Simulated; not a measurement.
# Fe7Ga4Zn3, a composed functional: a self-consistent calculation at fixed positions

Program: an electronic-structure code (development build), plane waves with its own PAW datasets. The cell is a known structure type with other elements put in, at an estimated volume. It was generated, and needn't be a real material.

## Input

Lengths are in Å, energies in eV and positions fractional. Keys for the starting density, mixing and convergence are left out.

```yaml
crystal:
  lattice:
    - [5.614716, 3.241655, 1.703911]
    - [-5.614716, 3.241655, 1.703911]
    - [0.0, -6.48332, 1.703911]
  atoms:
    - { symbol: Fe, position: [0.54, 0.54, 0.54] }
    - { symbol: Ga, position: [0.467, 0.648, 0.879] }
    - { symbol: Ga, position: [0.879, 0.467, 0.648] }
    - { symbol: Ga, position: [0.648, 0.879, 0.467] }
    - { symbol: Ga, position: [0.056, 0.056, 0.056] }
    - { symbol: Fe, position: [0.851, 0.592, 0.028] }
    - { symbol: Fe, position: [0.028, 0.851, 0.592] }
    - { symbol: Fe, position: [0.592, 0.028, 0.851] }
    - { symbol: Zn, position: [0.539, 0.371, 0.097] }
    - { symbol: Zn, position: [0.097, 0.539, 0.371] }
    - { symbol: Zn, position: [0.371, 0.097, 0.539] }
    - { symbol: Fe, position: [0.136, 0.383, 0.974] }
    - { symbol: Fe, position: [0.974, 0.136, 0.383] }
    - { symbol: Fe, position: [0.383, 0.974, 0.136] }
kpoints:
  mp_grid: { grid: [4, 4, 4], shift: [0.0, 0.0, 0.0] }
magnetization:
  spin_polarized: false
scf:
  occupations: { method: fermi_dirac, width: 0.0158 }
  lower_state_search: "off"
hamiltonian:
  pseudopotentials: { kind: paw }
  xc: { exchange: { pbe: 0.31, b88: 0.69 }, correlation: lyp }
basis:
  ecutwfc: 420
```

## Result

- Free energy: -56532.4881 eV per cell, -4038.0349 eV per atom (its zero depends on the PAW datasets)
- Energy extrapolated to zero smearing: -56532.4748 eV per cell
- Valence electrons: 200
- k-points at the start of the run: 14
- Spin: not polarised

Electrons near each atom are the smooth valence density's integral over a sphere (radii in Å: Fe 1.40, Ga 1.40, Zn 1.40). The spheres may overlap, only waves up to 11 Å⁻¹ are summed, and the values aren't ionic charges.

| Atom | Electrons |
|---|---|
| Fe 1 | 15.89 |
| Ga 2 | 12.35 |
| Ga 3 | 12.35 |
| Ga 4 | 12.35 |
| Ga 5 | 12.48 |
| Fe 6 | 15.77 |
| Fe 7 | 15.77 |
| Fe 8 | 15.77 |
| Zn 9 | 11.64 |
| Zn 10 | 11.64 |
| Zn 11 | 11.64 |
| Fe 12 | 15.75 |
| Fe 13 | 15.75 |
| Fe 14 | 15.75 |

Long-wave Fourier components of the smooth valence density, as its integral over the cell times exp(-iG·r), in electrons:

| h k l | d, Å | Re | Im |
|---|---|---|---|
| 0 1 -1 | 5.615 | 4.04 | -3.02 |
| 1 0 -1 | 5.615 | 4.04 | 3.02 |
| 1 -1 0 | 5.615 | 4.04 | -3.02 |
| 0 0 1 | 4.525 | 1.67 | 1.81 |
| 0 1 0 | 4.525 | 1.67 | 1.81 |
| 1 0 0 | 4.525 | 1.67 | 1.81 |
| 1 1 -1 | 3.523 | -8.70 | -3.69 |
| 1 -1 1 | 3.523 | -8.70 | -3.69 |
| 1 -1 -1 | 3.523 | -8.70 | 3.69 |
| 1 -2 1 | 3.242 | 5.07 | 1.80 |
| 2 -1 -1 | 3.242 | 5.07 | -1.80 |
| 1 1 -2 | 3.242 | 5.07 | 1.80 |
| 0 2 -1 | 2.984 | 7.58 | 0.54 |
| 2 0 -1 | 2.984 | -12.0 | -1.06 |

This state isn't known to be the ground state.
